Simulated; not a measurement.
# Ba3In2Br2O5, BLYP: a self-consistent calculation at fixed positions

Program: an electronic-structure code (development build), plane waves with its own PAW datasets. The cell is a known structure type with other elements put in, at an estimated volume, with no exact symmetry. It was generated, and needn't be a real material.

## Input

Lengths are in Å, energies in eV and positions fractional. Keys for the starting density, mixing and convergence are left out.

```yaml
crystal:
  lattice:
    - [-0.0995323, 4.03271155, -0.03346311]
    - [4.27688748, -0.0995323, 0.00745505]
    - [2.06602692, 2.06826749, -12.82802502]
  atoms:
    - { symbol: Ba, position: [0.469928, 0.496595, 0.003088] }
    - { symbol: Ba, position: [0.344346, 0.330406, 0.309882] }
    - { symbol: Ba, position: [0.647502, 0.635455, 0.697262] }
    - { symbol: In, position: [0.078163, 0.084779, 0.838747] }
    - { symbol: In, position: [0.934188, 0.935104, 0.151852] }
    - { symbol: Br, position: [0.227804, 0.207611, 0.583759] }
    - { symbol: Br, position: [0.786834, 0.786176, 0.413713] }
    - { symbol: O, position: [0.615192, 0.077003, 0.822105] }
    - { symbol: O, position: [0.134616, 0.579994, 0.819491] }
    - { symbol: O, position: [0.407058, 0.925192, 0.171737] }
    - { symbol: O, position: [0.900644, 0.420396, 0.178524] }
    - { symbol: O, position: [0.989919, 0.986942, 0.999424] }
kpoints:
  mp_grid: { grid: [5, 4, 2], shift: [0.0, 0.5, 0.5] }
magnetization:
  spin_polarized: false
scf:
  occupations: { method: fermi_dirac, width: 0.112 }
  lower_state_search: "off"
hamiltonian:
  pseudopotentials: { kind: paw }
  xc: blyp
total_charge: 2
basis:
  ecutwfc: 420
```

## Result

- Free energy: -37597.2098 eV per cell, -3133.1008 eV per atom (its zero depends on the PAW datasets)
- Energy extrapolated to zero smearing: -37596.9965 eV per cell
- Valence electrons: 98
- k-points at the start of the run: 20
- Spin: not polarised

Electrons near each atom are the smooth valence density's integral over a sphere (radii in Å: Ba 1.40, In 1.40, Br 1.40, O 0.95). The spheres may overlap, only waves up to 11 Å⁻¹ are summed, and the values aren't ionic charges.

| Atom | Electrons |
|---|---|
| Ba 1 | 7.31 |
| Ba 2 | 7.38 |
| Ba 3 | 7.42 |
| In 4 | 11.87 |
| In 5 | 11.92 |
| Br 6 | 5.96 |
| Br 7 | 5.98 |
| O 8 | 5.69 |
| O 9 | 5.64 |
| O 10 | 5.66 |
| O 11 | 5.60 |
| O 12 | 5.70 |

Long-wave Fourier components of the smooth valence density, as its integral over the cell times exp(-iG·r), in electrons:

| h k l | d, Å | Re | Im |
|---|---|---|---|
| 0 0 1 | 12.814 | 21.6 | 0.44 |
| 0 0 2 | 6.407 | -15.1 | -0.51 |
| 0 0 3 | 4.271 | -18.3 | -3.38 |
| 0 1 0 | 4.217 | 12.5 | -1.41 |
| 0 1 1 | 4.213 | 12.4 | -0.51 |
| 1 0 1 | 3.990 | 12.9 | -1.35 |
| 1 0 0 | 3.970 | 11.4 | -1.76 |
| 0 1 -1 | 3.826 | 6.65 | 1.19 |
| 0 1 2 | 3.817 | 5.54 | 0.92 |
| 1 0 2 | 3.667 | 4.80 | -0.38 |
| 1 0 -1 | 3.622 | 5.69 | 0.05 |
| 0 1 -2 | 3.287 | -5.28 | 1.78 |
| 0 1 3 | 3.277 | -6.00 | 0.22 |
| 0 0 4 | 3.203 | -9.47 | -2.03 |

This state isn't known to be the ground state.
